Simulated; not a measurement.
# V2O6Y2, r2SCAN: a self-consistent calculation at fixed positions

Program: an electronic-structure code (development build), plane waves with its own PAW datasets. The cell is a known structure type with other elements put in, at an estimated volume. It was generated, and needn't be a real material.

## Input

Lengths are in Å, energies in eV and positions fractional. Keys for the starting density, mixing and convergence are left out.

```yaml
crystal:
  lattice:
    - [4.08558912, 0.0, 0.0]
    - [0.0, 4.08558912, 0.0]
    - [0.0, 0.0, 8.17117824]
  atoms:
    - { symbol: V, position: [0.0, 0.0, 0.0], spin: 2.0 }
    - { symbol: V, position: [0.0, 0.0, 0.5], spin: -2.0 }
    - { symbol: O, position: [0.5, 0.0, 0.0] }
    - { symbol: O, position: [0.5, 0.0, 0.5] }
    - { symbol: O, position: [0.0, 0.5, 0.0] }
    - { symbol: O, position: [0.0, 0.5, 0.5] }
    - { symbol: O, position: [0.0, 0.0, 0.25] }
    - { symbol: O, position: [0.0, 0.0, 0.75] }
    - { symbol: "Y", position: [0.5, 0.5, 0.25] }
    - { symbol: "Y", position: [0.5, 0.5, 0.75] }
kpoints:
  mp_grid: { grid: [5, 5, 3], shift: [0.5, 0.5, 0.5] }
magnetization:
  spin_polarized: true
scf:
  occupations: { method: fermi_dirac }
hamiltonian:
  pseudopotentials: { kind: paw }
  xc: r2scan
basis:
  ecutwfc: 500
```

## Result

- Free energy: -16977.1759 eV per cell, -1697.7176 eV per atom (its zero depends on the PAW datasets)
- Energy extrapolated to zero smearing: -16977.0845 eV per cell
- Valence electrons: 84
- k-points at the start of the run: 12
- Spin: collinear
- Total spin moment of the cell: about 0.0 μB

Electrons near each atom are the smooth valence density's integral over a sphere (radii in Å: V 1.40, O 0.95, Y 1.40). The spheres may overlap, only waves up to 11 Å⁻¹ are summed, and the values aren't ionic charges. The spin moments are the program's own, from other spheres that don't overlap.

| Atom | Electrons | Spin moment, μB |
|---|---|---|
| V 1 | 12.59 | 1.50 |
| V 2 | 12.59 | -1.50 |
| O 3 | 5.66 | -0.02 |
| O 4 | 5.66 | 0.02 |
| O 5 | 5.66 | -0.02 |
| O 6 | 5.66 | 0.02 |
| O 7 | 5.66 | 0.00 |
| O 8 | 5.66 | 0.00 |
| Y 9 | 8.40 | 0.00 |
| Y 10 | 8.40 | 0.00 |

Long-wave Fourier components of the smooth valence density, as the integral over the cell of the density times exp(-iG·r), in electrons:

| h k l | d, Å | Re | Im |
|---|---|---|---|
| 0 0 2 | 4.086 | 16.6 | 0.00 |
| 0 1 0 | 4.086 | 16.7 | 0.00 |
| 1 0 0 | 4.086 | 16.7 | 0.00 |
| 0 1 2 | 2.889 | 17.0 | 0.00 |
| 0 1 -2 | 2.889 | 17.0 | 0.00 |
| 1 0 2 | 2.889 | 17.0 | 0.00 |
| 1 0 -2 | 2.889 | 17.0 | 0.00 |
| 1 1 0 | 2.889 | 17.0 | 0.00 |
| 1 -1 0 | 2.889 | 17.0 | 0.00 |
| 1 1 2 | 2.359 | -16.2 | 0.00 |
| 1 1 -2 | 2.359 | -16.2 | 0.00 |
| 1 -1 2 | 2.359 | -16.2 | 0.00 |
| 1 -1 -2 | 2.359 | -16.2 | 0.00 |
| 0 0 4 | 2.043 | 36.1 | 0.00 |

This state isn't known to be the ground state.
